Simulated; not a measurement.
# Al4Li4O8, a composed functional: a self-consistent calculation at fixed positions

Program: an electronic-structure code (development build), plane waves with its own PAW datasets. The cell is a known structure type with other elements put in, at an estimated volume, with no exact symmetry. It was generated, and needn't be a real material.

## Input

Lengths are in Å, energies in eV and positions fractional. Keys for the starting density, mixing and convergence are left out.

```yaml
crystal:
  lattice:
    - [5.19354217, 0.00359502, -0.0067968]
    - [0.00359502, 5.16893197, 0.00473879]
    - [-0.00827592, 0.00576979, 6.27361704]
  atoms:
    - { symbol: Al, position: [0.169234, 0.184584, 0.027368] }
    - { symbol: Al, position: [0.330333, 0.675892, 0.239012] }
    - { symbol: Al, position: [0.835088, 0.82706, 0.501044] }
    - { symbol: Al, position: [0.682093, 0.314731, 0.760743] }
    - { symbol: Li, position: [0.840264, 0.803487, 0.005848] }
    - { symbol: Li, position: [0.702164, 0.328789, 0.244302] }
    - { symbol: Li, position: [0.191365, 0.189369, 0.515673] }
    - { symbol: Li, position: [0.309014, 0.692848, 0.737814] }
    - { symbol: O, position: [0.21349, 0.831984, 0.025774] }
    - { symbol: O, position: [0.672938, 0.709944, 0.278925] }
    - { symbol: O, position: [0.794247, 0.166404, 0.526673] }
    - { symbol: O, position: [0.324186, 0.299657, 0.785549] }
    - { symbol: O, position: [0.714638, 0.654324, 0.719604] }
    - { symbol: O, position: [0.161899, 0.792485, 0.489198] }
    - { symbol: O, position: [0.281309, 0.365262, 0.228513] }
    - { symbol: O, position: [0.846395, 0.202161, 0.971234] }
kpoints:
  mp_grid: { grid: [4, 4, 3], shift: [0.5, 0.5, 0.0] }
magnetization:
  spin_polarized: false
scf:
  occupations: { method: fermi_dirac, width: 0.0772 }
  lower_state_search: "off"
hamiltonian:
  pseudopotentials: { kind: paw }
  xc:
    exchange: { pbe: { weight: 1.0, kappa: 0.741, mu: 0.1478 } }
    correlation: pbe
basis:
  ecutwfc: 420
```

## Result

- Free energy: -7431.3488 eV per cell, -464.4593 eV per atom (its zero depends on the PAW datasets)
- Energy extrapolated to zero smearing: -7431.3488 eV per cell
- Valence electrons: 72
- k-points at the start of the run: 24
- Spin: not polarised

Electrons near each atom are the smooth valence density's integral over a sphere (radii in Å: Al 1.40, Li 1.40, O 0.95). The spheres may overlap, only waves up to 11 Å⁻¹ are summed, and the values aren't ionic charges.

| Atom | Electrons |
|---|---|
| Al 1 | 4.58 |
| Al 2 | 4.85 |
| Al 3 | 4.74 |
| Al 4 | 4.45 |
| Li 5 | 3.48 |
| Li 6 | 3.37 |
| Li 7 | 3.42 |
| Li 8 | 3.66 |
| O 9 | 5.85 |
| O 10 | 5.84 |
| O 11 | 5.83 |
| O 12 | 5.78 |
| O 13 | 5.83 |
| O 14 | 5.83 |
| O 15 | 5.93 |
| O 16 | 5.90 |

Long-wave Fourier components of the smooth valence density, as the integral over the cell of the density times exp(-iG·r), in electrons:

| h k l | d, Å | Re | Im |
|---|---|---|---|
| 0 0 1 | 6.274 | -0.08 | 0.51 |
| 1 0 0 | 5.194 | 2.23 | -0.43 |
| 0 1 0 | 5.169 | -1.59 | 0.74 |
| 1 0 -1 | 4.006 | 1.64 | -2.91 |
| 1 0 1 | 3.995 | -1.14 | -2.36 |
| 0 1 1 | 3.993 | 2.45 | -1.67 |
| 0 1 -1 | 3.986 | -2.68 | -3.18 |
| 1 1 0 | 3.666 | 7.66 | 0.03 |
| 1 -1 0 | 3.661 | 6.99 | 1.10 |
| 1 -1 -1 | 3.166 | -2.03 | 0.55 |
| 1 1 -1 | 3.166 | -0.37 | -1.15 |
| 1 1 1 | 3.165 | 0.64 | -0.41 |
| 1 -1 1 | 3.158 | 2.10 | 0.36 |
| 0 0 2 | 3.137 | 0.42 | -1.20 |

This state isn't known to be the ground state.
